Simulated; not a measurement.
# Re2Br2F2, PBEsol with spin-orbit coupling: a self-consistent calculation at fixed positions

Program: an electronic-structure code (development build), plane waves with its own PAW datasets. The cell is a known structure type with other elements put in, at an estimated volume. It was generated, and needn't be a real material.

## Input

Lengths are in Å, energies in eV and positions fractional. Keys for the starting density, mixing and convergence are left out.

```yaml
crystal:
  lattice:
    - [3.67476747, 0.0, 0.0]
    - [0.0, 3.67476747, 0.0]
    - [0.0, 0.0, 7.63155519]
  atoms:
    - { symbol: Re, position: [0.25, 0.25, 0.16392], spin: 2, spin_axis: [0.0, 0.0, 1.0] }
    - { symbol: Re, position: [0.75, 0.75, 0.83608], spin: -2, spin_axis: [0.0, 0.0, 1.0] }
    - { symbol: Br, position: [0.25, 0.25, 0.66297] }
    - { symbol: Br, position: [0.75, 0.75, 0.33703] }
    - { symbol: F, position: [0.75, 0.25, 0.0] }
    - { symbol: F, position: [0.25, 0.75, 0.0] }
kpoints:
  mp_grid: { grid: [5, 5, 3], shift: [0.0, 0.0, 0.5] }
magnetization:
  noncollinear: true
  spin_orbit: true
scf:
  occupations: { method: fermi_dirac }
hamiltonian:
  pseudopotentials: { kind: paw_fr }
  xc: pbesol
basis:
  ecutwfc: 420
```

## Result

- Free energy: -28592.0494 eV per cell, -4765.3416 eV per atom (its zero depends on the PAW datasets)
- Energy extrapolated to zero smearing: -28591.9690 eV per cell
- Valence electrons: 58
- k-points at the start of the run: 13
- Spin: spinor wavefunctions
- Total spin moment of the cell: about (0.0, 0.0, 0.0) μB

Electrons near each atom are the smooth valence density's integral over a sphere (radii in Å: Re 1.40, Br 1.40, F 0.96). The spheres may overlap, only waves up to 11 Å⁻¹ are summed, and the values aren't ionic charges. The spin moments are the program's own, under a smooth weight round each atom that overlaps its neighbours', so an atom can show some of a neighbour's spin and they needn't add up to the total.

| Atom | Electrons | Spin moment (x, y, z), μB |
|---|---|---|
| Re 1 | 13.28 | 0.00, 0.00, 2.23 |
| Re 2 | 13.28 | 0.00, 0.00, -2.23 |
| Br 3 | 6.05 | 0.00, 0.00, -0.11 |
| Br 4 | 6.05 | 0.00, 0.00, 0.11 |
| F 5 | 6.74 | 0.00, 0.00, 0.00 |
| F 6 | 6.74 | 0.00, 0.00, 0.00 |

Long-wave Fourier components of the smooth valence density, as its integral over the cell times exp(-iG·r), in electrons:

| h k l | d, Å | Re | Im |
|---|---|---|---|
| 0 0 1 | 7.632 | 20.9 | 0.00 |
| 0 0 2 | 3.816 | -1.41 | 0.00 |
| 0 1 1 | 3.311 | -9.78 | 0.00 |
| 0 1 -1 | 3.311 | 9.78 | 0.00 |
| 1 0 1 | 3.311 | -9.78 | 0.00 |
| 1 0 -1 | 3.311 | 9.78 | 0.00 |
| 0 1 2 | 2.647 | -16.4 | 0.00 |
| 0 1 -2 | 2.647 | 16.4 | 0.00 |
| 1 0 2 | 2.647 | -16.4 | 0.00 |
| 1 0 -2 | 2.647 | 16.4 | 0.00 |
| 1 1 0 | 2.599 | -8.24 | 0.00 |
| 1 -1 0 | 2.599 | 8.24 | 0.00 |
| 0 0 3 | 2.544 | -0.05 | 0.00 |
| 1 1 1 | 2.460 | 4.61 | 0.00 |

A later search on this cell and these settings reached a state 5.8 meV per atom lower, so the state above isn't the ground state.
